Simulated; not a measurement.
# Cd2Pd4C8, a composed functional: a self-consistent calculation at fixed positions

Program: an electronic-structure code (development build), plane waves with its own PAW datasets. The cell is a known structure type with other elements put in, then strained and with its atoms displaced. It was generated, and needn't be a real material.

## Input

Lengths are in Å, energies in eV and positions fractional. Keys for the starting density, mixing and convergence are left out.

```yaml
crystal:
  lattice:
    - [0.086457, 4.345894, 4.251022]
    - [4.322325, 0.132141, 4.205338]
    - [4.429921, 4.407805, 0.024546]
  atoms:
    - { symbol: Cd, position: [0.023285, 0.985068, 0.98169] }
    - { symbol: Cd, position: [0.274722, 0.239059, 0.271897] }
    - { symbol: Pd, position: [0.618963, 0.641004, 0.627441] }
    - { symbol: Pd, position: [0.083432, 0.646492, 0.647936] }
    - { symbol: Pd, position: [0.595387, 0.655475, 0.124586] }
    - { symbol: Pd, position: [0.628314, 0.117195, 0.655807] }
    - { symbol: C, position: [0.425544, 0.418064, 0.350557] }
    - { symbol: C, position: [0.376892, 0.874737, 0.857077] }
    - { symbol: C, position: [0.421228, 0.384193, 0.835935] }
    - { symbol: C, position: [0.85425, 0.411203, 0.869516] }
    - { symbol: C, position: [0.831196, 0.405362, 0.39334] }
    - { symbol: C, position: [0.899283, 0.862735, 0.833723] }
    - { symbol: C, position: [0.383357, 0.858013, 0.37283] }
    - { symbol: C, position: [0.851932, 0.884547, 0.3862] }
kpoints:
  mp_grid: { grid: [4, 4, 4], shift: [0.5, 0.5, 0.0] }
magnetization:
  spin_polarized: false
scf:
  occupations: { method: cold, width: 0.0337 }
  lower_state_search: "off"
hamiltonian:
  pseudopotentials: { kind: paw }
  xc: { exchange: rpw86, correlation: pbe }
total_charge: -1
basis:
  ecutwfc: 420
```

## Result

- Free energy: -46661.1585 eV per cell, -3332.9399 eV per atom (its zero depends on the PAW datasets)
- Energy extrapolated to zero smearing: -46661.1584 eV per cell
- Valence electrons: 145
- k-points at the start of the run: 32
- Spin: not polarised

Electrons near each atom are the smooth valence density's integral over a sphere (radii in Å: Cd 1.40, Pd 1.40, C 1.06). The spheres may overlap, only waves up to 11 Å⁻¹ are summed, and the values aren't ionic charges.

| Atom | Electrons |
|---|---|
| Cd 1 | 20.00 |
| Cd 2 | 19.52 |
| Pd 3 | 18.36 |
| Pd 4 | 18.26 |
| Pd 5 | 18.41 |
| Pd 6 | 18.17 |
| C 7 | 4.05 |
| C 8 | 4.20 |
| C 9 | 3.86 |
| C 10 | 3.86 |
| C 11 | 3.73 |
| C 12 | 4.25 |
| C 13 | 4.00 |
| C 14 | 3.78 |

Long-wave Fourier components of the smooth valence density, as its integral over the cell times exp(-iG·r), in electrons:

| h k l | d, Å | Re | Im |
|---|---|---|---|
| 1 1 1 | 5.040 | -2.93 | -3.35 |
| 0 0 1 | 5.001 | -4.32 | 11.3 |
| 1 0 0 | 4.910 | -9.03 | 5.26 |
| 0 1 0 | 4.840 | 0.36 | 12.7 |
| 0 1 1 | 4.330 | -1.32 | 4.48 |
| 1 0 1 | 4.307 | -5.67 | 4.05 |
| 1 1 0 | 4.215 | -0.30 | -0.29 |
| 1 1 2 | 3.124 | 25.8 | -7.74 |
| 2 1 1 | 3.038 | 26.4 | -8.07 |
| 1 0 -1 | 3.029 | 27.6 | -9.67 |
| 1 2 1 | 3.012 | 27.0 | -0.16 |
| 0 1 -1 | 2.988 | 26.9 | 0.26 |
| 1 -1 0 | 2.987 | 26.1 | -6.17 |
| 2 1 2 | 2.637 | 26.8 | -22.5 |

This state isn't known to be the ground state.
